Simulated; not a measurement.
# Ag6K2Se4, PBE: a self-consistent calculation at fixed positions

Program: an electronic-structure code (development build), plane waves with its own PAW datasets. The cell is strained, with displaced atoms. It was generated, and needn't be a real material.

## Input

Lengths are in Å, energies in eV and positions fractional. Keys for the starting density, mixing and convergence are left out.

```yaml
crystal:
  lattice:
    - [0.069359, 4.390248, -0.075832]
    - [8.051807, -2.063731, 0.023886]
    - [3.691693, 0.196459, -7.891724]
  atoms:
    - { symbol: Ag, position: [0.690276, 0.375677, 0.539358] }
    - { symbol: Ag, position: [0.338441, 0.626409, 0.435124] }
    - { symbol: K, position: [0.184196, 0.260287, 0.941548] }
    - { symbol: K, position: [0.825375, 0.698572, 0.063689] }
    - { symbol: Ag, position: [0.643239, 0.195295, 0.353337] }
    - { symbol: Ag, position: [0.421951, 0.836416, 0.607484] }
    - { symbol: Se, position: [0.534154, 0.025641, 0.77754] }
    - { symbol: Se, position: [0.426333, 0.985064, 0.200925] }
    - { symbol: Se, position: [0.232669, 0.418809, 0.297585] }
    - { symbol: Se, position: [0.821006, 0.593824, 0.685391] }
    - { symbol: Ag, position: [0.107801, 0.100008, 0.611887] }
    - { symbol: Ag, position: [0.932726, 0.8806, 0.409811] }
kpoints:
  mp_grid: { grid: [4, 3, 3], shift: [0.5, 0.5, 0.0] }
magnetization:
  spin_polarized: false
scf:
  occupations: { method: cold, width: 0.026 }
  lower_state_search: "off"
hamiltonian:
  pseudopotentials: { kind: paw }
  xc: pbe
basis:
  ecutwfc: 420
```

## Result

- Free energy: -70499.1441 eV per cell, -5874.9287 eV per atom (its zero depends on the PAW datasets)
- Energy extrapolated to zero smearing: -70499.1441 eV per cell
- Valence electrons: 196
- k-points at the start of the run: 18
- Spin: not polarised

Electrons near each atom are the smooth valence density's integral over a sphere (radii in Å: Ag 1.40, K 1.40, Se 1.40). The spheres may overlap, only waves up to 11 Å⁻¹ are summed, and the values aren't ionic charges.

| Atom | Electrons |
|---|---|
| Ag 1 | 18.15 |
| Ag 2 | 18.16 |
| K 3 | 7.85 |
| K 4 | 7.84 |
| Ag 5 | 18.12 |
| Ag 6 | 18.18 |
| Se 7 | 15.12 |
| Se 8 | 15.05 |
| Se 9 | 15.09 |
| Se 10 | 15.04 |
| Ag 11 | 18.16 |
| Ag 12 | 18.22 |

Long-wave Fourier components of the smooth valence density, as its integral over the cell times exp(-iG·r), in electrons:

| h k l | d, Å | Re | Im |
|---|---|---|---|
| 0 0 1 | 7.882 | -75.1 | -4.13 |
| 0 1 0 | 7.318 | 18.5 | -0.07 |
| 0 1 1 | 7.063 | -2.57 | 2.19 |
| 0 1 -1 | 4.495 | 10.0 | -10.9 |
| 0 1 2 | 4.319 | -3.11 | 0.43 |
| 1 0 0 | 4.219 | -22.7 | -1.73 |
| 1 -1 0 | 4.185 | -15.4 | -8.44 |
| 0 2 1 | 4.038 | 17.2 | -3.17 |
| 1 0 1 | 3.986 | -7.12 | -0.45 |
| 0 0 2 | 3.941 | -1.49 | -3.04 |
| 1 -1 -1 | 3.840 | -7.94 | -0.89 |
| 0 2 0 | 3.659 | 11.7 | -1.04 |
| 1 -1 1 | 3.568 | 17.7 | 1.53 |
| 0 2 2 | 3.532 | -36.0 | -0.33 |

This state isn't known to be the ground state.
